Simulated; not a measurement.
# Cd2Sn2Na4S8, BLYP: a self-consistent calculation at fixed positions

Program: an electronic-structure code (development build), plane waves with its own PAW datasets. The cell is a slab in vacuum. It was generated, and needn't be a real material.

## Input

Lengths are in Å, energies in eV and positions fractional. Keys for the starting density, mixing and convergence are left out.

```yaml
crystal:
  lattice:
    - [6.541385, 0.0, 0.0]
    - [3.26379, 5.661226, 0.0]
    - [0.0, 0.0, 26.64420951]
  atoms:
    - { symbol: Cd, position: [0.810465, 0.320498, 0.40931911] }
    - { symbol: Cd, position: [0.462013, 0.989773, 0.61640049] }
    - { symbol: Sn, position: [0.452726, 0.018494, 0.46254996] }
    - { symbol: Sn, position: [0.121226, 0.659283, 0.66729917] }
    - { symbol: Na, position: [0.083695, 0.66339, 0.36969232] }
    - { symbol: Na, position: [0.721709, 0.363385, 0.57379741] }
    - { symbol: Na, position: [0.424616, 0.999385, 0.31901866] }
    - { symbol: Na, position: [0.056312, 0.715931, 0.51987448] }
    - { symbol: S, position: [0.807824, 0.524812, 0.33205515] }
    - { symbol: S, position: [0.42799, 0.21695, 0.53695361] }
    - { symbol: S, position: [0.13212, 0.949104, 0.44016314] }
    - { symbol: S, position: [0.752537, 0.636382, 0.64469661] }
    - { symbol: S, position: [0.773925, 0.576209, 0.47846223] }
    - { symbol: S, position: [0.371572, 0.319514, 0.68098134] }
    - { symbol: S, position: [0.482294, 0.192082, 0.39834724] }
    - { symbol: S, position: [0.154829, 0.861276, 0.6047582] }
kpoints:
  mp_grid: { grid: [3, 3, 1], shift: [0.5, 0.0, 0.0] }
magnetization:
  spin_polarized: false
scf:
  occupations: { method: methfessel_paxton, width: 0.011 }
  lower_state_search: "off"
hamiltonian:
  pseudopotentials: { kind: paw }
  xc: blyp
efield:
  axis: 3
  dipole_correction: true
  amplitude: 0.019
basis:
  ecutwfc: 420
```

## Result

- Free energy: -41839.2235 eV per cell, -2614.9515 eV per atom (its zero depends on the PAW datasets)
- Energy extrapolated to zero smearing: -41839.2236 eV per cell
- Valence electrons: 152
- k-points at the start of the run: 5
- Spin: not polarised

Electrons near each atom are the smooth valence density's integral over a sphere (radii in Å: Cd 1.40, Sn 1.40, Na 1.40, S 1.32). The spheres may overlap, only waves up to 11 Å⁻¹ are summed, and the values aren't ionic charges.

| Atom | Electrons |
|---|---|
| Cd 1 | 18.87 |
| Cd 2 | 18.90 |
| Sn 3 | 12.59 |
| Sn 4 | 12.73 |
| Na 5 | 8.26 |
| Na 6 | 8.24 |
| Na 7 | 8.21 |
| Na 8 | 8.30 |
| S 9 | 5.25 |
| S 10 | 5.41 |
| S 11 | 5.40 |
| S 12 | 5.37 |
| S 13 | 5.32 |
| S 14 | 5.61 |
| S 15 | 5.59 |
| S 16 | 5.48 |

Long-wave Fourier components of the smooth valence density, as the integral over the cell of the density times exp(-iG·r), in electrons:

| h k l | d, Å | Re | Im |
|---|---|---|---|
| 0 0 1 | 26.644 | -114 | 5.19 |
| 0 0 2 | 13.322 | 32.9 | -2.98 |
| 0 0 3 | 8.881 | 30.3 | -6.54 |
| 0 0 4 | 6.661 | -41.6 | 16.3 |
| 1 0 0 | 5.667 | -11.3 | -0.82 |
| 0 1 0 | 5.661 | 7.70 | 0.41 |
| 1 1 0 | 5.661 | -20.3 | -2.47 |
| 1 0 1 | 5.543 | 22.1 | -8.88 |
| 1 0 -1 | 5.543 | -5.16 | 2.68 |
| 0 1 1 | 5.538 | -20.7 | 3.79 |
| 0 1 -1 | 5.538 | 4.07 | 1.86 |
| 1 1 1 | 5.537 | -2.97 | 1.16 |
| 1 1 -1 | 5.537 | 27.3 | 7.80 |
| 0 0 5 | 5.329 | 18.0 | -19.1 |

This state isn't known to be the ground state.
